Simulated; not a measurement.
# Be3F6, a composed functional: a self-consistent calculation at fixed positions

Program: an electronic-structure code (development build), plane waves with its own PAW datasets. The cell is strained, with displaced atoms. It was generated, and needn't be a real material.

## Input

Lengths are in Å, energies in eV and positions fractional. Keys for the starting density, mixing and convergence are left out.

```yaml
crystal:
  lattice:
    - [2.407242, 4.116792, 0.033836]
    - [-2.387499, 4.105394, 0.018179]
    - [0.017191, 0.032973, 5.17717]
  atoms:
    - { symbol: Be, position: [0.549678, 0.479718, 0.003085] }
    - { symbol: Be, position: [0.524384, 0.016947, 0.322328] }
    - { symbol: Be, position: [0.996379, 0.530086, 0.683034] }
    - { symbol: F, position: [0.19901, 0.193377, 0.495297] }
    - { symbol: F, position: [0.794173, 0.427541, 0.850675] }
    - { symbol: F, position: [0.562087, 0.24843, 0.143636] }
    - { symbol: F, position: [0.846839, 0.780779, 0.498845] }
    - { symbol: F, position: [0.219346, 0.626281, 0.833059] }
    - { symbol: F, position: [0.388577, 0.82526, 0.152477] }
kpoints:
  mp_grid: { grid: [4, 4, 4], shift: [0.5, 0.5, 0.0] }
magnetization:
  spin_polarized: false
scf:
  occupations: { method: fermi_dirac }
  lower_state_search: "off"
hamiltonian:
  pseudopotentials: { kind: paw }
  xc: { exchange: r2scan, correlation: pbesol }
basis:
  ecutwfc: 500
```

## Result

- Free energy: -5161.1883 eV per cell, -573.4654 eV per atom (its zero depends on the PAW datasets)
- Energy extrapolated to zero smearing: -5161.1883 eV per cell
- Valence electrons: 48
- k-points at the start of the run: 32
- Spin: not polarised

Electrons near each atom are the smooth valence density's integral over a sphere (radii in Å: Be 1.31, F 0.96). The spheres may overlap, only waves up to 11 Å⁻¹ are summed, and the values aren't ionic charges.

| Atom | Electrons |
|---|---|
| Be 1 | 8.47 |
| Be 2 | 4.82 |
| Be 3 | 5.98 |
| F 4 | 6.82 |
| F 5 | 6.96 |
| F 6 | 6.98 |
| F 7 | 6.89 |
| F 8 | 6.86 |
| F 9 | 6.85 |

Long-wave Fourier components of the smooth valence density, as its integral over the cell times exp(-iG·r), in electrons:

| h k l | d, Å | Re | Im |
|---|---|---|---|
| 0 0 1 | 5.177 | 2.04 | 0.25 |
| 1 0 0 | 4.150 | -2.83 | -2.37 |
| 0 1 0 | 4.133 | -4.50 | 1.32 |
| 1 1 0 | 4.111 | -1.53 | -0.58 |
| 1 0 1 | 3.257 | -11.0 | 11.4 |
| 1 1 1 | 3.239 | 13.7 | -0.57 |
| 0 1 1 | 3.231 | -9.27 | -11.2 |
| 0 1 -1 | 3.229 | -5.06 | 10.3 |
| 1 0 -1 | 3.219 | -8.98 | -10.2 |
| 1 1 -1 | 3.200 | 13.7 | -2.63 |
| 0 0 2 | 2.588 | 3.13 | -0.15 |
| 1 -1 0 | 2.397 | -4.46 | -5.78 |
| 2 1 0 | 2.384 | -6.85 | -0.97 |
| 1 2 0 | 2.374 | -6.66 | -0.10 |

This state isn't known to be the ground state.
